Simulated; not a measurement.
# HO, r2SCAN: a self-consistent calculation at fixed positions

Program: an electronic-structure code (development build), plane waves with its own PAW datasets. The cell is a known structure type with other elements put in, then strained and with its atoms displaced. It was generated, and needn't be a real material.

## Input

Lengths are in Å, energies in eV and positions fractional. Keys for the starting density, mixing and convergence are left out.

```yaml
crystal:
  lattice:
    - [-0.056113, 1.891541, 1.840975]
    - [1.817075, -0.0207, 1.805561]
    - [1.844879, 1.883931, -0.048504]
  atoms:
    - { symbol: H, position: [0.994481, 5.7e-05, 0.043503] }
    - { symbol: O, position: [0.469658, 0.51654, 0.495849] }
kpoints:
  mp_grid: { grid: [8, 8, 8], shift: [0.0, 0.0, 0.0] }
magnetization:
  spin_polarized: false
scf:
  occupations: { method: tetrahedron }
  lower_state_search: "off"
hamiltonian:
  pseudopotentials: { kind: paw }
  xc: r2scan
basis:
  ecutwfc: 500
```

## Result

- Free energy: -579.1574 eV per cell, -289.5787 eV per atom (its zero depends on the PAW datasets)
- Valence electrons: 7
- k-points at the start of the run: 260
- Spin: not polarised

Electrons near each atom are the smooth valence density's integral over a sphere (radii in Å: H 0.66, O 0.95). The spheres may overlap, only waves up to 11 Å⁻¹ are summed, and the values aren't ionic charges.

| Atom | Electrons |
|---|---|
| H 1 | 0.34 |
| O 2 | 5.28 |

Long-wave Fourier components of the smooth valence density, as its integral over the cell times exp(-iG·r), in electrons:

| h k l | d, Å | Re | Im |
|---|---|---|---|
| 1 0 0 | 2.195 | -2.92 | -0.61 |
| 0 0 1 | 2.184 | -2.97 | -0.17 |
| 0 1 0 | 2.139 | -2.89 | 0.33 |
| 1 1 1 | 2.108 | -2.86 | -0.43 |
| 1 0 1 | 1.898 | 2.79 | 0.50 |
| 0 1 1 | 1.857 | 2.76 | -0.26 |
| 1 1 0 | 1.846 | 2.74 | 0.23 |
| 1 0 -1 | 1.340 | 1.36 | 0.24 |
| 1 -1 0 | 1.338 | 1.33 | 0.38 |
| 0 1 -1 | 1.328 | 1.35 | -0.14 |
| 2 1 1 | 1.318 | 1.29 | 0.35 |
| 1 1 2 | 1.317 | 1.33 | 0.12 |
| 1 2 1 | 1.281 | 1.28 | -0.01 |
| 2 0 1 | 1.147 | -0.72 | -0.33 |

This state isn't known to be the ground state.
